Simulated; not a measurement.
# F12K2Mg2, PBE: a self-consistent calculation at fixed positions

Program: an electronic-structure code (development build), plane waves with its own PAW datasets. The cell is a known structure type with other elements put in, at an estimated volume. It was generated, and needn't be a real material.

## Input

Lengths are in Å, energies in eV and positions fractional. Keys for the starting density, mixing and convergence are left out.

```yaml
crystal:
  lattice:
    - [5.239265, 0.0, 0.0]
    - [0.0, 5.239265, 0.0]
    - [0.0, 0.0, 10.164983]
  atoms:
    - { symbol: F, position: [0.28, 0.13, 0.11] }
    - { symbol: F, position: [0.13, 0.72, 0.89] }
    - { symbol: F, position: [0.72, 0.87, 0.11] }
    - { symbol: F, position: [0.87, 0.28, 0.89] }
    - { symbol: F, position: [0.72, 0.13, 0.61] }
    - { symbol: F, position: [0.87, 0.72, 0.39] }
    - { symbol: F, position: [0.28, 0.87, 0.61] }
    - { symbol: F, position: [0.13, 0.28, 0.39] }
    - { symbol: F, position: [0.29, 0.71, 0.25] }
    - { symbol: F, position: [0.71, 0.71, 0.75] }
    - { symbol: F, position: [0.71, 0.29, 0.25] }
    - { symbol: F, position: [0.29, 0.29, 0.75] }
    - { symbol: K, position: [0.5, 0.5, 0.0] }
    - { symbol: K, position: [0.5, 0.5, 0.5] }
    - { symbol: Mg, position: [0.0, 0.0, 0.25] }
    - { symbol: Mg, position: [0.0, 0.0, 0.75] }
kpoints:
  mp_grid: { grid: [4, 4, 2], shift: [0.5, 0.5, 0.5] }
magnetization:
  spin_polarized: false
scf:
  occupations: { method: fermi_dirac }
  lower_state_search: "off"
hamiltonian:
  pseudopotentials: { kind: paw }
  xc: pbe
basis:
  ecutwfc: 420
```

## Result

- Free energy: -16616.5338 eV per cell, -1038.5334 eV per atom (its zero depends on the PAW datasets)
- Energy extrapolated to zero smearing: -16615.9609 eV per cell
- Valence electrons: 122
- k-points at the start of the run: 3
- Spin: not polarised

Electrons near each atom are the smooth valence density's integral over a sphere (radii in Å: F 0.96, K 1.40, Mg 1.40). The spheres may overlap, only waves up to 11 Å⁻¹ are summed, and the values aren't ionic charges.

| Atom | Electrons |
|---|---|
| F 1 | 6.49 |
| F 2 | 6.49 |
| F 3 | 6.49 |
| F 4 | 6.49 |
| F 5 | 6.49 |
| F 6 | 6.49 |
| F 7 | 6.49 |
| F 8 | 6.49 |
| F 9 | 6.47 |
| F 10 | 6.47 |
| F 11 | 6.47 |
| F 12 | 6.47 |
| K 13 | 7.85 |
| K 14 | 7.85 |
| Mg 15 | 9.00 |
| Mg 16 | 9.00 |

Long-wave Fourier components of the smooth valence density, as its integral over the cell times exp(-iG·r), in electrons:

| h k l | d, Å | Re | Im |
|---|---|---|---|
| 0 1 0 | 5.239 | 8.99 | 0.00 |
| 1 0 0 | 5.239 | 8.99 | 0.00 |
| 0 0 2 | 5.082 | -18.7 | 0.00 |
| 1 1 0 | 3.705 | 22.5 | 0.00 |
| 1 -1 0 | 3.705 | 22.5 | 0.00 |
| 0 1 2 | 3.648 | -18.8 | -20.3 |
| 0 1 -2 | 3.648 | -18.8 | 20.3 |
| 1 0 2 | 3.648 | -18.8 | 20.3 |
| 1 0 -2 | 3.648 | -18.8 | -20.3 |
| 1 1 1 | 3.481 | 0.00 | -0.54 |
| 1 1 -1 | 3.481 | 0.00 | 0.54 |
| 1 -1 1 | 3.481 | 0.00 | 0.54 |
| 1 -1 -1 | 3.481 | 0.00 | -0.54 |
| 1 1 2 | 2.994 | -6.34 | 0.00 |

This state isn't known to be the ground state.
